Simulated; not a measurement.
# Br4S4In4, r2SCAN: a self-consistent calculation at fixed positions

Program: an electronic-structure code (development build), plane waves with its own PAW datasets. The cell is a known structure type with other elements put in, at an estimated volume. It was generated, and needn't be a real material.

## Input

Lengths are in Å, energies in eV and positions fractional. Keys for the starting density, mixing and convergence are left out.

```yaml
crystal:
  lattice:
    - [7.451487, 0.0, 0.0]
    - [0.0, 7.133166, 0.0]
    - [-3.525173, 0.0, 6.909594]
  atoms:
    - { symbol: Br, position: [0.34, 0.3867, 0.6053] }
    - { symbol: Br, position: [0.66, 0.8867, 0.8947] }
    - { symbol: Br, position: [0.66, 0.6133, 0.3947] }
    - { symbol: Br, position: [0.34, 0.1133, 0.1053] }
    - { symbol: S, position: [0.8127, 0.3585, 0.0662] }
    - { symbol: S, position: [0.1873, 0.8585, 0.4338] }
    - { symbol: S, position: [0.1873, 0.6415, 0.9338] }
    - { symbol: S, position: [0.8127, 0.1415, 0.5662] }
    - { symbol: In, position: [0.0378, 0.1956, 0.3896] }
    - { symbol: In, position: [0.9622, 0.6956, 0.1104] }
    - { symbol: In, position: [0.9622, 0.8044, 0.6104] }
    - { symbol: In, position: [0.0378, 0.3044, 0.8896] }
kpoints:
  mp_grid: { grid: [3, 3, 3], shift: [0.0, 0.5, 0.5] }
magnetization:
  spin_polarized: false
scf:
  occupations: { method: fermi_dirac }
  lower_state_search: "off"
hamiltonian:
  pseudopotentials: { kind: paw }
  xc: r2scan
basis:
  ecutwfc: 500
```

## Result

- Free energy: -37251.6720 eV per cell, -3104.3060 eV per atom (its zero depends on the PAW datasets)
- Energy extrapolated to zero smearing: -37251.6720 eV per cell
- Valence electrons: 104
- k-points at the start of the run: 10
- Spin: not polarised

Electrons near each atom are the smooth valence density's integral over a sphere (radii in Å: Br 1.40, S 1.32, In 1.40). The spheres may overlap, only waves up to 11 Å⁻¹ are summed, and the values aren't ionic charges.

| Atom | Electrons |
|---|---|
| Br 1 | 6.08 |
| Br 2 | 6.08 |
| Br 3 | 6.08 |
| Br 4 | 6.08 |
| S 5 | 5.21 |
| S 6 | 5.21 |
| S 7 | 5.21 |
| S 8 | 5.21 |
| In 9 | 11.35 |
| In 10 | 11.35 |
| In 11 | 11.35 |
| In 12 | 11.35 |

Long-wave Fourier components of the smooth valence density, as the integral over the cell of the density times exp(-iG·r), in electrons:

| h k l | d, Å | Re | Im |
|---|---|---|---|
| 1 0 0 | 6.638 | 38.6 | 0.00 |
| 0 1 1 | 4.963 | -8.54 | 0.00 |
| 0 1 -1 | 4.963 | -8.54 | 0.00 |
| 1 1 0 | 4.859 | -7.52 | 0.00 |
| 1 -1 0 | 4.859 | 7.52 | 0.00 |
| 1 1 -1 | 4.796 | -6.28 | 0.00 |
| 1 -1 -1 | 4.796 | -6.28 | 0.00 |
| 1 0 -2 | 3.868 | 3.17 | 0.00 |
| 0 2 0 | 3.567 | -27.2 | 0.00 |
| 1 1 1 | 3.469 | -26.5 | 0.00 |
| 1 -1 1 | 3.469 | -26.5 | 0.00 |
| 0 0 2 | 3.455 | 18.6 | 0.00 |
| 1 1 -2 | 3.400 | -28.8 | 0.00 |
| 1 -1 -2 | 3.400 | 28.8 | 0.00 |

This state isn't known to be the ground state.
